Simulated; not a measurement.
# B2, PBEsol: a self-consistent calculation at fixed positions

Program: an electronic-structure code (development build), plane waves with its own PAW datasets. The system is an isolated atom, molecule or cluster in a periodic box.

## Input

Lengths are in Å, energies in eV and positions fractional. Keys for the starting density, mixing and convergence are left out.

```yaml
crystal:
  lattice:
    - [11.514872, 0.0, 0.0]
    - [0.0, 10.342892, 0.0]
    - [0.0, 0.0, 12.25675]
  atoms:
    - { symbol: B, position: [0.064792, 0.901296, 0.120027] }
    - { symbol: B, position: [0.084846, 0.706198, 0.167964] }
kpoints:
  mp_grid: { grid: [1, 1, 1], shift: [0.0, 0.0, 0.0] }
magnetization:
  spin_polarized: false
scf:
  occupations: { method: gaussian, width: 0.0263 }
  lower_state_search: "off"
hamiltonian:
  pseudopotentials: { kind: paw }
  xc: pbesol
basis:
  ecutwfc: 420
```

## Result

- Free energy: -293.9332 eV per cell, -146.9666 eV per atom (its zero depends on the PAW datasets)
- Energy extrapolated to zero smearing: -293.9144 eV per cell
- Valence electrons: 6
- k-points at the start of the run: 1
- Spin: not polarised

Electrons near each atom are the smooth valence density's integral over a sphere (radii in Å: B 1.15). The spheres may overlap, only waves up to 11 Å⁻¹ are summed, and the values aren't ionic charges.

| Atom | Electrons |
|---|---|
| B 1 | 1.99 |
| B 2 | 1.99 |

Long-wave Fourier components of the smooth valence density, as its integral over the cell times exp(-iG·r), in electrons:

| h k l | d, Å | Re | Im |
|---|---|---|---|
| 0 0 1 | 12.257 | 3.45 | -4.39 |
| 1 0 0 | 11.515 | 4.99 | -2.54 |
| 0 1 0 | 10.343 | 1.46 | 4.16 |
| 1 0 1 | 8.392 | 1.01 | -5.07 |
| 1 0 -1 | 8.392 | 4.79 | 2.22 |
| 0 1 1 | 7.905 | 4.36 | 1.49 |
| 0 1 -1 | 7.905 | -1.94 | 3.05 |
| 1 1 0 | 7.695 | 3.13 | 2.99 |
| 1 -1 0 | 7.695 | -0.52 | -3.88 |
| 1 1 1 | 6.517 | 4.42 | -0.63 |
| 1 1 -1 | 6.517 | -0.35 | 3.60 |
| 1 -1 1 | 6.517 | -2.72 | -1.61 |
| 1 -1 -1 | 6.517 | 2.90 | -2.98 |
| 0 0 2 | 6.128 | -1.07 | -4.40 |

This state isn't known to be the ground state.
